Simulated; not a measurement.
# HgAs2O6, PBE: a self-consistent calculation at fixed positions

Program: an electronic-structure code (development build), plane waves with its own PAW datasets. The cell is strained, with displaced atoms. It was generated, and needn't be a real material.

## Input

Lengths are in Å, energies in eV and positions fractional. Keys for the starting density, mixing and convergence are left out.

```yaml
crystal:
  lattice:
    - [4.69298, -0.052975, 0.113529]
    - [-2.392367, 4.117479, 0.042544]
    - [0.116692, 0.117866, 4.976645]
  atoms:
    - { symbol: Hg, position: [0.001595, 0.012664, 0.011712] }
    - { symbol: As, position: [0.289456, 0.661591, 0.487487] }
    - { symbol: As, position: [0.681314, 0.342439, 0.550558] }
    - { symbol: O, position: [0.388938, 0.995456, 0.290602] }
    - { symbol: O, position: [0.96853, 0.37726, 0.276508] }
    - { symbol: O, position: [0.643629, 0.619592, 0.30196] }
    - { symbol: O, position: [0.015463, 0.610976, 0.703378] }
    - { symbol: O, position: [0.624864, 0.02007, 0.689532] }
    - { symbol: O, position: [0.372332, 0.351848, 0.713724] }
kpoints:
  mp_grid: { grid: [5, 5, 4], shift: [0.0, 0.0, 0.0] }
magnetization:
  spin_polarized: false
scf:
  occupations: { method: fermi_dirac }
  lower_state_search: "off"
hamiltonian:
  pseudopotentials: { kind: paw }
  xc: pbe
basis:
  ecutwfc: 420
```

## Result

- Free energy: -26919.6871 eV per cell, -2991.0763 eV per atom (its zero depends on the PAW datasets)
- Energy extrapolated to zero smearing: -26919.6869 eV per cell
- Valence electrons: 86
- k-points at the start of the run: 51
- Spin: not polarised

Electrons near each atom are the smooth valence density's integral over a sphere (radii in Å: Hg 1.40, As 1.40, O 0.95). The spheres may overlap, only waves up to 11 Å⁻¹ are summed, and the values aren't ionic charges.

| Atom | Electrons |
|---|---|
| Hg 1 | 18.52 |
| As 2 | 17.03 |
| As 3 | 18.04 |
| O 4 | 5.85 |
| O 5 | 5.84 |
| O 6 | 5.73 |
| O 7 | 6.19 |
| O 8 | 6.03 |
| O 9 | 5.91 |

Long-wave Fourier components of the smooth valence density, as the integral over the cell of the density times exp(-iG·r), in electrons:

| h k l | d, Å | Re | Im |
|---|---|---|---|
| 0 0 1 | 4.968 | -16.5 | 1.32 |
| 1 -1 0 | 4.110 | -5.46 | -2.01 |
| 0 1 0 | 4.087 | -1.33 | -2.46 |
| 1 0 0 | 4.025 | 3.25 | 0.32 |
| 0 1 1 | 3.234 | 28.8 | -3.96 |
| 1 0 1 | 3.233 | 19.7 | -2.20 |
| 1 -1 1 | 3.195 | 29.5 | 0.52 |
| 1 -1 -1 | 3.139 | 23.6 | 3.76 |
| 0 1 -1 | 3.083 | 19.1 | 0.21 |
| 1 0 -1 | 3.031 | 22.1 | 2.12 |
| 0 0 2 | 2.484 | 6.27 | -6.29 |
| 1 -2 0 | 2.381 | 17.1 | 4.28 |
| 2 -1 0 | 2.344 | 14.9 | 4.01 |
| 1 1 0 | 2.331 | 15.1 | 0.54 |

This state isn't known to be the ground state.
